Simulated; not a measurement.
# CaMnO3, PBE: a self-consistent calculation at fixed positions

Program: an electronic-structure code (development build), plane waves with its own PAW datasets. The cell is a known structure type with other elements put in, at an estimated volume. It was generated, and needn't be a real material.

## Input

Lengths are in Å, energies in eV and positions fractional. Keys for the starting density, mixing and convergence are left out.

```yaml
crystal:
  lattice:
    - [3.8516113, 0.0, 0.0]
    - [0.0, 3.8516113, 0.0]
    - [0.0, 0.0, 3.8516113]
  atoms:
    - { symbol: Ca, position: [0.0, 0.0, 0.0] }
    - { symbol: Mn, position: [0.5, 0.5, 0.5] }
    - { symbol: O, position: [0.0, 0.5, 0.5] }
    - { symbol: O, position: [0.5, 0.0, 0.5] }
    - { symbol: O, position: [0.5, 0.5, 0.0] }
kpoints:
  mp_grid: { grid: [5, 5, 5], shift: [0.5, 0.5, 0.5] }
magnetization:
  spin_polarized: false
scf:
  occupations: { method: methfessel_paxton, width: 0.0174 }
  lower_state_search: "off"
hamiltonian:
  pseudopotentials: { kind: paw }
  xc: pbe
basis:
  ecutwfc: 420
```

## Result

- Free energy: -7420.5369 eV per cell, -1484.1074 eV per atom (its zero depends on the PAW datasets)
- Energy extrapolated to zero smearing: -7420.5368 eV per cell
- Valence electrons: 43
- k-points at the start of the run: 10
- Spin: not polarised

Electrons near each atom are the smooth valence density's integral over a sphere (radii in Å: Ca 1.40, Mn 1.40, O 0.95). The spheres may overlap, only waves up to 11 Å⁻¹ are summed, and the values aren't ionic charges.

| Atom | Electrons |
|---|---|
| Ca 1 | 8.32 |
| Mn 2 | 15.62 |
| O 3 | 5.65 |
| O 4 | 5.65 |
| O 5 | 5.65 |

Long-wave Fourier components of the smooth valence density, as its integral over the cell times exp(-iG·r), in electrons:

| h k l | d, Å | Re | Im |
|---|---|---|---|
| 0 0 1 | 3.852 | -9.98 | 0.00 |
| 0 1 0 | 3.852 | -9.98 | 0.00 |
| 1 0 0 | 3.852 | -9.98 | 0.00 |
| 0 1 1 | 2.724 | 10.5 | 0.00 |
| 0 1 -1 | 2.724 | 10.5 | 0.00 |
| 1 0 1 | 2.724 | 10.5 | 0.00 |
| 1 0 -1 | 2.724 | 10.5 | 0.00 |
| 1 1 0 | 2.724 | 10.5 | 0.00 |
| 1 -1 0 | 2.724 | 10.5 | 0.00 |
| 1 1 1 | 2.224 | 6.25 | 0.00 |
| 1 1 -1 | 2.224 | 6.25 | 0.00 |
| 1 -1 1 | 2.224 | 6.25 | 0.00 |
| 1 -1 -1 | 2.224 | 6.25 | 0.00 |
| 0 0 2 | 1.926 | 19.0 | 0.00 |

This state isn't known to be the ground state.
